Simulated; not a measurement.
# Si4Hf4, r2SCAN: a self-consistent calculation at fixed positions

Program: an electronic-structure code (development build), plane waves with its own PAW datasets. The cell is a slab in vacuum. It was generated, and needn't be a real material.

## Input

Lengths are in Å, energies in eV and positions fractional. Keys for the starting density, mixing and convergence are left out.

```yaml
crystal:
  lattice:
    - [3.656174, 0.0, 0.0]
    - [0.002751, 5.059711, 0.0]
    - [0.0, 0.0, 13.963086]
  atoms:
    - { symbol: Si, position: [0.24125, 0.636796, 0.13509] }
    - { symbol: Si, position: [0.776289, 0.135431, 0.348864] }
    - { symbol: Si, position: [0.238196, 0.861403, 0.378682] }
    - { symbol: Si, position: [0.741396, 0.367384, 0.103323] }
    - { symbol: Hf, position: [0.249693, 0.1301, 0.201808] }
    - { symbol: Hf, position: [0.761623, 0.624341, 0.275445] }
    - { symbol: Hf, position: [0.240847, 0.372455, 0.439334] }
    - { symbol: Hf, position: [0.736771, 0.87536, 0.034055] }
kpoints:
  mp_grid: { grid: [5, 4, 1], shift: [0.5, 0.5, 0.0] }
magnetization:
  spin_polarized: false
scf:
  occupations: { method: fermi_dirac }
  lower_state_search: "off"
hamiltonian:
  pseudopotentials: { kind: paw }
  xc: r2scan
basis:
  ecutwfc: 500
```

## Result

- Free energy: -65487.9794 eV per cell, -8185.9974 eV per atom (its zero depends on the PAW datasets)
- Energy extrapolated to zero smearing: -65487.8771 eV per cell
- Valence electrons: 120
- k-points at the start of the run: 10
- Spin: not polarised

Electrons near each atom are the smooth valence density's integral over a sphere (radii in Å: Si 1.40, Hf 1.40). The spheres may overlap, only waves up to 11 Å⁻¹ are summed, and the values aren't ionic charges.

| Atom | Electrons |
|---|---|
| Si 1 | 4.03 |
| Si 2 | 4.06 |
| Si 3 | 3.90 |
| Si 4 | 3.92 |
| Hf 5 | 24.24 |
| Hf 6 | 24.26 |
| Hf 7 | 24.10 |
| Hf 8 | 23.98 |

Long-wave Fourier components of the smooth valence density, as its integral over the cell times exp(-iG·r), in electrons:

| h k l | d, Å | Re | Im |
|---|---|---|---|
| 0 0 1 | 13.963 | 5.36 | -75.2 |
| 0 0 2 | 6.981 | -3.89 | 0.46 |
| 0 1 0 | 5.060 | -0.35 | -0.76 |
| 0 1 1 | 4.757 | 28.8 | 24.8 |
| 0 1 -1 | 4.757 | 33.7 | 18.4 |
| 0 0 3 | 4.654 | 2.36 | -6.68 |
| 0 1 2 | 4.097 | 7.95 | -22.5 |
| 0 1 -2 | 4.097 | 1.41 | 24.6 |
| 1 0 0 | 3.656 | 1.44 | -0.14 |
| 1 0 1 | 3.537 | -5.54 | 25.9 |
| 1 0 -1 | 3.537 | -0.53 | 29.5 |
| 0 0 4 | 3.491 | 29.4 | 9.81 |
| 0 1 3 | 3.425 | -5.32 | 32.6 |
| 0 1 -3 | 3.425 | 9.75 | 31.8 |

This state isn't known to be the ground state.
